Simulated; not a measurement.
# Cr4As2, r2SCAN: a self-consistent calculation at fixed positions

Program: an electronic-structure code (development build), plane waves with its own PAW datasets. The cell is strained, with displaced atoms. It was generated, and needn't be a real material.

## Input

Lengths are in Å, energies in eV and positions fractional. Keys for the starting density, mixing and convergence are left out.

```yaml
crystal:
  lattice:
    - [3.682979, 0.026118, -0.006523]
    - [0.026118, 3.684699, 0.018932]
    - [-0.011519, 0.033432, 6.527932]
  atoms:
    - { symbol: Cr, position: [0.015908, 0.983343, 0.001827] }
    - { symbol: Cr, position: [0.495403, 0.498796, 0.00204] }
    - { symbol: Cr, position: [0.506909, 0.016719, 0.676396] }
    - { symbol: Cr, position: [0.001365, 0.516662, 0.331831] }
    - { symbol: As, position: [0.495556, 0.015821, 0.271914] }
    - { symbol: As, position: [0.994198, 0.514171, 0.724705] }
kpoints:
  mp_grid: { grid: [5, 5, 3], shift: [0.5, 0.5, 0.0] }
magnetization:
  spin_polarized: false
scf:
  occupations: { method: fermi_dirac, width: 0.0996 }
  lower_state_search: "off"
hamiltonian:
  pseudopotentials: { kind: paw }
  xc: r2scan
basis:
  ecutwfc: 500
```

## Result

- Free energy: -23257.9356 eV per cell, -3876.3226 eV per atom (its zero depends on the PAW datasets)
- Energy extrapolated to zero smearing: -23257.7910 eV per cell
- Valence electrons: 86
- k-points at the start of the run: 38
- Spin: not polarised

Electrons near each atom are the smooth valence density's integral over a sphere (radii in Å: Cr 1.40, As 1.40). The spheres may overlap, only waves up to 11 Å⁻¹ are summed, and the values aren't ionic charges.

| Atom | Electrons |
|---|---|
| Cr 1 | 13.63 |
| Cr 2 | 13.63 |
| Cr 3 | 13.27 |
| Cr 4 | 13.27 |
| As 5 | 14.44 |
| As 6 | 14.44 |

Long-wave Fourier components of the smooth valence density, as the integral over the cell of the density times exp(-iG·r), in electrons:

| h k l | d, Å | Re | Im |
|---|---|---|---|
| 0 0 1 | 6.528 | 9.54 | -0.04 |
| 0 1 0 | 3.684 | -0.07 | 0.92 |
| 1 0 0 | 3.683 | -0.04 | -0.91 |
| 0 0 2 | 3.264 | -11.6 | -0.34 |
| 0 1 1 | 3.223 | 0.51 | -2.49 |
| 1 0 -1 | 3.212 | 0.42 | -4.88 |
| 1 0 1 | 3.203 | -1.87 | 1.96 |
| 0 1 -1 | 3.195 | 0.73 | 4.30 |
| 1 1 0 | 2.623 | -18.1 | 3.74 |
| 1 -1 0 | 2.586 | -18.0 | -5.17 |
| 0 1 2 | 2.456 | -1.73 | -7.06 |
| 1 0 -2 | 2.447 | 0.28 | -9.38 |
| 1 0 2 | 2.438 | 1.24 | 6.76 |
| 1 1 1 | 2.438 | 25.8 | -1.12 |

This state isn't known to be the ground state. Spin polarisation was switched off, and a magnetic state may lie much lower.
